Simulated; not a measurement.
# Ag2Sn2Tb2SrCl2, a composed functional: a self-consistent calculation at fixed positions

Program: an electronic-structure code (development build), plane waves with its own PAW datasets. The cell is a stack of two films. It was generated, and needn't be a real material.

## Input

Lengths are in Å, energies in eV and positions fractional. Keys for the starting density, mixing and convergence are left out.

```yaml
crystal:
  lattice:
    - [4.734397, 0.051304, 0.083469]
    - [2.322768, -4.226986, 0.025902]
    - [0.205084, 0.044918, 11.567188]
  atoms:
    - { symbol: Ag, position: [0.177098, 0.514059, 0.403079] }
    - { symbol: Ag, position: [0.508322, 0.864136, 0.119039] }
    - { symbol: Sn, position: [0.186122, 0.523732, 0.073906] }
    - { symbol: Sn, position: [0.507649, 0.878117, 0.363912] }
    - { symbol: Tb, position: [0.890849, 0.139906, 0.220659] }
    - { symbol: Tb, position: [0.85308, 0.17655, 0.526567] }
    - { symbol: Sr, position: [0.741031, 0.073494, 0.808947] }
    - { symbol: Cl, position: [0.054107, 0.432406, 0.897934] }
    - { symbol: Cl, position: [0.388661, 0.756304, 0.716493] }
kpoints:
  mp_grid: { grid: [4, 4, 2], shift: [0.5, 0.5, 0.0] }
magnetization:
  spin_polarized: false
scf:
  occupations: { method: cold, width: 0.0203 }
hamiltonian:
  pseudopotentials: { kind: paw }
  xc: { exchange: r2scan, correlation: pbe }
basis:
  ecutwfc: 500
```

## Result

- Free energy: -52912.6843 eV per cell, -5879.1871 eV per atom (its zero depends on the PAW datasets)
- Energy extrapolated to zero smearing: -52912.6838 eV per cell
- Valence electrons: 128
- k-points at the start of the run: 16
- Spin: not polarised

Electrons near each atom are the smooth valence density's integral over a sphere (radii in Å: Ag 1.40, Sn 1.40, Tb 1.40, Sr 1.40, Cl 1.28). The spheres may overlap, only waves up to 11 Å⁻¹ are summed, and the values aren't ionic charges.

| Atom | Electrons |
|---|---|
| Ag 1 | 18.16 |
| Ag 2 | 18.24 |
| Sn 3 | 12.47 |
| Sn 4 | 12.42 |
| Tb 5 | 16.82 |
| Tb 6 | 16.76 |
| Sr 7 | 8.01 |
| Cl 8 | 6.43 |
| Cl 9 | 6.27 |

Long-wave Fourier components of the smooth valence density, as its integral over the cell times exp(-iG·r), in electrons:

| h k l | d, Å | Re | Im |
|---|---|---|---|
| 0 0 1 | 11.562 | -5.70 | -35.0 |
| 0 0 2 | 5.781 | 3.56 | -1.47 |
| 0 1 0 | 4.252 | 8.96 | -1.91 |
| 1 0 0 | 4.172 | 5.22 | -0.25 |
| 1 1 0 | 4.098 | 1.92 | 2.45 |
| 0 1 -1 | 4.000 | -5.02 | 15.0 |
| 0 1 1 | 3.982 | 4.71 | 6.31 |
| 1 0 1 | 3.968 | -14.0 | -2.83 |
| 1 1 1 | 3.896 | -18.0 | 6.21 |
| 1 0 -1 | 3.882 | -2.71 | -6.34 |
| 0 0 3 | 3.854 | -18.9 | -24.9 |
| 1 1 -1 | 3.830 | -11.1 | -9.82 |
| 1 0 2 | 3.440 | 14.7 | -2.64 |
| 0 1 -2 | 3.437 | -19.1 | 10.4 |

This state isn't known to be the ground state.
